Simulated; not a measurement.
# Ge4Hf4O16, r2SCAN: a self-consistent calculation at fixed positions

Program: an electronic-structure code (development build), plane waves with its own PAW datasets. The cell is a slab in vacuum. It was generated, and needn't be a real material.

## Input

Lengths are in Å, energies in eV and positions fractional. Keys for the starting density, mixing and convergence are left out.

```yaml
crystal:
  lattice:
    - [6.869338, 0.0, 0.0]
    - [0.006628, -6.269527, 0.0]
    - [0.0, 0.0, 15.498574]
  atoms:
    - { symbol: Ge, position: [0.568996, 0.251633, 0.158638] }
    - { symbol: Ge, position: [0.09209, 0.542066, 0.349757] }
    - { symbol: Ge, position: [0.361788, 0.742827, 0.15102] }
    - { symbol: Ge, position: [0.824639, 0.083031, 0.335236] }
    - { symbol: Hf, position: [0.089036, 0.236244, 0.159821] }
    - { symbol: Hf, position: [0.565277, 0.55954, 0.337759] }
    - { symbol: Hf, position: [0.823558, 0.749038, 0.156268] }
    - { symbol: Hf, position: [0.341245, 0.067675, 0.331716] }
    - { symbol: O, position: [0.036869, 0.982744, 0.087257] }
    - { symbol: O, position: [0.536201, 0.249689, 0.2743] }
    - { symbol: O, position: [0.057612, 0.366203, 0.02459] }
    - { symbol: O, position: [0.525985, 0.664294, 0.203068] }
    - { symbol: O, position: [0.614148, 0.992518, 0.104359] }
    - { symbol: O, position: [0.134439, 0.281227, 0.287078] }
    - { symbol: O, position: [0.134307, 0.614348, 0.165443] }
    - { symbol: O, position: [0.619461, 0.893829, 0.354056] }
    - { symbol: O, position: [0.373246, 0.735078, 0.04759] }
    - { symbol: O, position: [0.897904, 0.024712, 0.228742] }
    - { symbol: O, position: [0.392787, 0.341177, 0.10494] }
    - { symbol: O, position: [0.861221, 0.632398, 0.291889] }
    - { symbol: O, position: [0.793877, 0.721641, 0.00974] }
    - { symbol: O, position: [0.251792, 0.987065, 0.210473] }
    - { symbol: O, position: [0.820668, 0.375284, 0.141959] }
    - { symbol: O, position: [0.307574, 0.692844, 0.324408] }
kpoints:
  mp_grid: { grid: [3, 3, 1], shift: [0.0, 0.0, 0.0] }
magnetization:
  spin_polarized: false
scf:
  occupations: { method: fermi_dirac, width: 0.0165 }
  lower_state_search: "off"
hamiltonian:
  pseudopotentials: { kind: paw }
  xc: r2scan
basis:
  ecutwfc: 500
```

## Result

- Free energy: -89233.8483 eV per cell, -3718.0770 eV per atom (its zero depends on the PAW datasets)
- Energy extrapolated to zero smearing: -89233.8360 eV per cell
- Valence electrons: 256
- k-points at the start of the run: 5
- Spin: not polarised

Electrons near each atom are the smooth valence density's integral over a sphere (radii in Å: Ge 1.40, Hf 1.40, O 0.95). The spheres may overlap, only waves up to 11 Å⁻¹ are summed, and the values aren't ionic charges.

| Atom | Electrons |
|---|---|
| Ge 1 | 14.95 |
| Ge 2 | 13.59 |
| Ge 3 | 16.36 |
| Ge 4 | 13.47 |
| Hf 5 | 24.49 |
| Hf 6 | 24.04 |
| Hf 7 | 23.86 |
| Hf 8 | 24.19 |
| O 9 | 5.55 |
| O 10 | 5.89 |
| O 11 | 5.20 |
| O 12 | 6.17 |
| O 13 | 5.62 |
| O 14 | 5.88 |
| O 15 | 5.76 |
| O 16 | 5.79 |
| O 17 | 5.61 |
| O 18 | 5.87 |
| O 19 | 5.87 |
| O 20 | 5.74 |
| O 21 | 5.21 |
| O 22 | 5.83 |
| O 23 | 5.74 |
| O 24 | 5.87 |

Long-wave Fourier components of the smooth valence density, as its integral over the cell times exp(-iG·r), in electrons:

| h k l | d, Å | Re | Im |
|---|---|---|---|
| 0 0 1 | 15.499 | 35.5 | -200 |
| 0 0 2 | 7.749 | -80.7 | -25.0 |
| 1 0 0 | 6.869 | -6.32 | -4.06 |
| 1 0 1 | 6.280 | 14.6 | 12.0 |
| 1 0 -1 | 6.280 | 23.5 | -4.35 |
| 0 1 0 | 6.269 | -0.07 | 5.02 |
| 0 1 1 | 5.812 | 0.30 | 0.86 |
| 0 1 -1 | 5.812 | 1.45 | 6.15 |
| 0 0 3 | 5.166 | 9.61 | -18.7 |
| 1 0 2 | 5.140 | 12.3 | -22.9 |
| 1 0 -2 | 5.140 | 2.20 | 29.4 |
| 0 1 2 | 4.874 | -6.35 | 3.44 |
| 0 1 -2 | 4.874 | -4.37 | 12.5 |
| 1 1 0 | 4.633 | -21.0 | -19.6 |

This state isn't known to be the ground state.
